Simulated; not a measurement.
# Ti3MoCd2, a composed functional: a self-consistent calculation at fixed positions

Program: an electronic-structure code (development build), plane waves with its own PAW datasets. The cell is a crystal's, with a point defect. It was generated, and needn't be a real material.

## Input

Lengths are in Å, energies in eV and positions fractional. Keys for the starting density, mixing and convergence are left out.

```yaml
crystal:
  lattice:
    - [0.017337, 5.708002, 0.028965]
    - [2.861973, 0.008669, 0.016407]
    - [1.396894, 1.397416, -6.598709]
  atoms:
    - { symbol: Ti, position: [0.158207, 0.33238, 0.358102] }
    - { symbol: Ti, position: [0.635926, 0.258623, 0.363017] }
    - { symbol: Mo, position: [0.343514, 0.66462, 0.66168] }
    - { symbol: Ti, position: [0.843698, 0.650345, 0.636071] }
    - { symbol: Cd, position: [0.987808, 0.983779, 0.989898] }
    - { symbol: Cd, position: [0.508145, 0.997242, 0.007761] }
kpoints:
  mp_grid: { grid: [3, 6, 3], shift: [0.0, 0.0, 0.5] }
magnetization:
  spin_polarized: false
scf:
  occupations: { method: fermi_dirac }
  lower_state_search: "off"
hamiltonian:
  pseudopotentials: { kind: paw }
  xc:
    exchange: { pbe: { weight: 1.0, kappa: 1.069, mu: 0.1497 } }
    correlation: pbe
basis:
  ecutwfc: 420
```

## Result

- Free energy: -28746.9368 eV per cell, -4791.1561 eV per atom (its zero depends on the PAW datasets)
- Energy extrapolated to zero smearing: -28746.8387 eV per cell
- Valence electrons: 90
- k-points at the start of the run: 28
- Spin: not polarised

Electrons near each atom are the smooth valence density's integral over a sphere (radii in Å: Ti 1.40, Mo 1.40, Cd 1.40). The spheres may overlap, only waves up to 11 Å⁻¹ are summed, and the values aren't ionic charges.

| Atom | Electrons |
|---|---|
| Ti 1 | 10.92 |
| Ti 2 | 10.98 |
| Mo 3 | 12.60 |
| Ti 4 | 10.97 |
| Cd 5 | 18.91 |
| Cd 6 | 18.93 |

Long-wave Fourier components of the smooth valence density, as its integral over the cell times exp(-iG·r), in electrons:

| h k l | d, Å | Re | Im |
|---|---|---|---|
| 0 0 1 | 6.614 | 9.24 | 2.36 |
| 1 0 0 | 5.591 | -1.96 | 0.17 |
| 1 0 1 | 4.769 | 1.32 | 3.49 |
| 1 0 -1 | 3.900 | -0.29 | 0.30 |
| 0 0 2 | 3.307 | 21.0 | 0.47 |
| 1 0 2 | 3.136 | 1.90 | 6.47 |
| 0 1 0 | 2.804 | 14.2 | 0.45 |
| 2 0 0 | 2.796 | 16.4 | 0.51 |
| 0 1 1 | 2.791 | 13.2 | -0.20 |
| 2 0 1 | 2.784 | 10.3 | 0.12 |
| 1 0 -2 | 2.624 | 0.13 | 1.95 |
| 1 1 1 | 2.549 | 4.30 | 3.59 |
| 1 -1 0 | 2.542 | -2.12 | 1.50 |
| 1 1 0 | 2.472 | -1.52 | 5.28 |

This state isn't known to be the ground state.
